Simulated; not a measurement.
# Ga2Na2P4K4, r2SCAN with spin-orbit coupling: a self-consistent calculation at fixed positions

Program: an electronic-structure code (development build), plane waves with its own PAW datasets. The cell is strained, with displaced atoms. It was generated, and needn't be a real material.

## Input

Lengths are in Å, energies in eV and positions fractional. Keys for the starting density, mixing and convergence are left out.

```yaml
crystal:
  lattice:
    - [-0.089997, 0.244264, 6.301053]
    - [6.713059, 0.056106, -0.092977]
    - [3.462996, 7.122298, -2.920544]
  atoms:
    - { symbol: Ga, position: [0.759186, 0.467583, 0.011738] }
    - { symbol: Ga, position: [0.255044, 0.489867, 0.98828] }
    - { symbol: Na, position: [0.24437, 0.018123, 0.005993] }
    - { symbol: Na, position: [0.745727, 0.981116, 0.002641] }
    - { symbol: P, position: [0.591631, 0.614219, 0.191954] }
    - { symbol: P, position: [0.421088, 0.366592, 0.821024] }
    - { symbol: P, position: [0.920187, 0.787091, 0.822849] }
    - { symbol: P, position: [0.087944, 0.210511, 0.1857] }
    - { symbol: K, position: [0.816878, 0.399984, 0.655551] }
    - { symbol: K, position: [0.183256, 0.585882, 0.348574] }
    - { symbol: K, position: [0.672445, 0.059101, 0.331806] }
    - { symbol: K, position: [0.316337, 0.939679, 0.642412] }
kpoints:
  mp_grid: { grid: [3, 3, 3], shift: [0.0, 0.5, 0.5] }
magnetization:
  noncollinear: true
  spin_orbit: true
scf:
  occupations: { method: fermi_dirac }
hamiltonian:
  pseudopotentials: { kind: paw_fr }
  xc: r2scan
basis:
  ecutwfc: 500
```

## Result

- Free energy: -19762.8783 eV per cell, -1646.9065 eV per atom (its zero depends on the PAW datasets)
- Energy extrapolated to zero smearing: -19762.8782 eV per cell
- Valence electrons: 100
- k-points at the start of the run: 14
- Spin: spinor wavefunctions, with every site's spin moment under 0.01 μB

Electrons near each atom are the smooth valence density's integral over a sphere (radii in Å: Ga 1.40, Na 1.40, P 1.39, K 1.40). The spheres may overlap, only waves up to 11 Å⁻¹ are summed, and the values aren't ionic charges.

| Atom | Electrons |
|---|---|
| Ga 1 | 12.09 |
| Ga 2 | 12.08 |
| Na 3 | 8.42 |
| Na 4 | 8.40 |
| P 5 | 4.42 |
| P 6 | 4.53 |
| P 7 | 4.45 |
| P 8 | 4.56 |
| K 9 | 7.84 |
| K 10 | 7.84 |
| K 11 | 7.86 |
| K 12 | 7.85 |

Long-wave Fourier components of the smooth valence density, as the integral over the cell of the density times exp(-iG·r), in electrons:

| h k l | d, Å | Re | Im |
|---|---|---|---|
| 0 0 1 | 7.199 | 30.1 | -1.31 |
| 0 1 1 | 6.126 | -8.87 | -3.85 |
| 0 1 0 | 6.040 | -9.36 | -3.82 |
| 1 0 0 | 5.931 | -0.02 | -0.10 |
| 1 0 -1 | 5.604 | -0.82 | 0.46 |
| 1 -1 -1 | 4.655 | -1.13 | 0.19 |
| 1 1 0 | 4.522 | 0.55 | 0.18 |
| 1 -1 0 | 3.991 | -9.39 | -0.20 |
| 1 0 1 | 3.965 | 1.90 | 1.43 |
| 1 1 1 | 3.952 | 6.71 | 1.86 |
| 0 1 2 | 3.938 | -7.61 | -3.47 |
| 0 1 -1 | 3.870 | -7.19 | -2.39 |
| 1 -1 -2 | 3.832 | 13.2 | -1.68 |
| 1 1 -1 | 3.717 | -9.38 | 0.28 |

This state isn't known to be the ground state.
